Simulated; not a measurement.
# Hg2Se4Sb, r2SCAN: a self-consistent calculation at fixed positions

Program: an electronic-structure code (development build), plane waves with its own PAW datasets. The cell is a known structure type with other elements put in, at an estimated volume. It was generated, and needn't be a real material.

## Input

Lengths are in Å, energies in eV and positions fractional. Keys for the starting density, mixing and convergence are left out.

```yaml
crystal:
  lattice:
    - [0.0, 5.809083, 0.0]
    - [5.809083, 0.0, 0.0]
    - [2.904541, 2.904541, -5.810591]
  atoms:
    - { symbol: Hg, position: [0.5, 0.5, 0.0] }
    - { symbol: Hg, position: [0.25, 0.75, 0.5] }
    - { symbol: Se, position: [0.876, 0.3123, 0.7792] }
    - { symbol: Se, position: [0.6877, 0.6552, 0.2208] }
    - { symbol: Se, position: [0.3448, 0.9085, 0.7792] }
    - { symbol: Se, position: [0.0915, 0.124, 0.2208] }
    - { symbol: Sb, position: [0.75, 0.25, 0.5] }
kpoints:
  mp_grid: { grid: [4, 4, 3], shift: [0.0, 0.0, 0.0] }
magnetization:
  spin_polarized: false
scf:
  occupations: { method: fermi_dirac }
  lower_state_search: "off"
hamiltonian:
  pseudopotentials: { kind: paw }
  xc: r2scan
basis:
  ecutwfc: 500
```

## Result

- Free energy: -56067.8999 eV per cell, -8009.7000 eV per atom (its zero depends on the PAW datasets)
- Energy extrapolated to zero smearing: -56067.8426 eV per cell
- Valence electrons: 119
- k-points at the start of the run: 26
- Spin: not polarised

Electrons near each atom are the smooth valence density's integral over a sphere (radii in Å: Hg 1.40, Se 1.40, Sb 1.40). The spheres may overlap, only waves up to 11 Å⁻¹ are summed, and the values aren't ionic charges.

| Atom | Electrons |
|---|---|
| Hg 1 | 18.62 |
| Hg 2 | 18.51 |
| Se 3 | 15.03 |
| Se 4 | 15.03 |
| Se 5 | 15.03 |
| Se 6 | 15.03 |
| Sb 7 | 13.19 |

Long-wave Fourier components of the smooth valence density, as its integral over the cell times exp(-iG·r), in electrons:

| h k l | d, Å | Re | Im |
|---|---|---|---|
| 0 0 1 | 5.811 | -2.14 | 0.00 |
| 0 1 0 | 5.196 | -8.34 | 1.22 |
| 1 0 0 | 5.196 | -8.34 | -1.22 |
| 0 1 1 | 5.196 | -8.34 | -1.22 |
| 1 0 1 | 5.196 | -8.34 | 1.22 |
| 1 -1 0 | 4.108 | -9.25 | 0.00 |
| 1 1 1 | 4.108 | -9.25 | 0.00 |
| 1 -1 1 | 3.354 | 37.0 | -43.5 |
| 1 -1 -1 | 3.354 | 37.0 | 43.5 |
| 1 1 0 | 3.354 | 37.0 | -43.5 |
| 1 1 2 | 3.354 | 37.0 | 43.5 |
| 0 1 -1 | 3.223 | -17.6 | -7.94 |
| 1 0 -1 | 3.223 | -17.6 | 7.94 |
| 0 1 2 | 3.223 | -17.6 | 7.94 |

This state isn't known to be the ground state.
